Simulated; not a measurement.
# TbPd2Al3, PBE: a self-consistent calculation at fixed positions

Program: an electronic-structure code (development build), plane waves with its own PAW datasets. The cell is a known structure type with other elements put in, then strained and with its atoms displaced. It was generated, and needn't be a real material.

## Input

Lengths are in Å, energies in eV and positions fractional. Keys for the starting density, mixing and convergence are left out.

```yaml
crystal:
  lattice:
    - [5.421569, 0.142785, 0.046445]
    - [-2.587129, 4.702752, -0.001125]
    - [0.036124, 0.019846, 4.14709]
  atoms:
    - { symbol: Tb, position: [0.986394, 0.995167, 0.02507], spin: 6.0 }
    - { symbol: Pd, position: [0.293948, 0.645744, 0.975762], spin: 1.0 }
    - { symbol: Pd, position: [0.699223, 0.333601, 0.983762], spin: 1.0 }
    - { symbol: Al, position: [0.533656, 0.006564, 0.496132] }
    - { symbol: Al, position: [0.479412, 0.482211, 0.502054] }
    - { symbol: Al, position: [0.986339, 0.488516, 0.483266] }
kpoints:
  mp_grid: { grid: [4, 4, 4], shift: [0.0, 0.5, 0.5] }
magnetization:
  spin_polarized: true
scf:
  occupations: { method: gaussian, width: 0.0812 }
hamiltonian:
  pseudopotentials: { kind: paw }
  xc: pbe
basis:
  ecutwfc: 420
```

## Result

- Free energy: -25506.4672 eV per cell, -4251.0779 eV per atom (its zero depends on the PAW datasets)
- Energy extrapolated to zero smearing: -25506.4596 eV per cell
- Valence electrons: 64
- k-points at the start of the run: 32
- Spin: collinear
- Total spin moment of the cell: about 5.9 μB

Electrons near each atom are the smooth valence density's integral over a sphere (radii in Å: Tb 1.40, Pd 1.40, Al 1.40). The spheres may overlap, only waves up to 11 Å⁻¹ are summed, and the values aren't ionic charges. The spin moments are the program's own, from other spheres that don't overlap.

| Atom | Electrons | Spin moment, μB |
|---|---|---|
| Tb 1 | 16.71 | 5.84 |
| Pd 2 | 17.48 | 0.00 |
| Pd 3 | 17.54 | 0.00 |
| Al 4 | 2.27 | -0.01 |
| Al 5 | 2.26 | -0.01 |
| Al 6 | 2.44 | 0.00 |

Long-wave Fourier components of the smooth valence density, as its integral over the cell times exp(-iG·r), in electrons:

| h k l | d, Å | Re | Im |
|---|---|---|---|
| 1 0 0 | 4.818 | 4.68 | 1.40 |
| 0 1 0 | 4.769 | -3.20 | -1.01 |
| 1 -1 0 | 4.607 | -5.39 | 1.93 |
| 0 0 1 | 4.146 | 38.3 | 1.25 |
| 1 0 1 | 3.174 | 6.14 | -2.04 |
| 0 1 1 | 3.143 | -1.27 | -3.99 |
| 0 1 -1 | 3.116 | -0.60 | 3.14 |
| 1 0 -1 | 3.113 | 4.47 | 3.59 |
| 1 -1 1 | 3.098 | -3.21 | -2.54 |
| 1 -1 -1 | 3.067 | -2.33 | 4.76 |
| 1 1 0 | 2.806 | 31.4 | 3.20 |
| 2 -1 0 | 2.708 | 29.8 | 0.86 |
| 1 -2 0 | 2.682 | 31.0 | -2.00 |
| 2 0 0 | 2.409 | -6.08 | 0.96 |

This state isn't known to be the ground state. An open f shell has many self-consistent states, and a run often ends in a higher one.
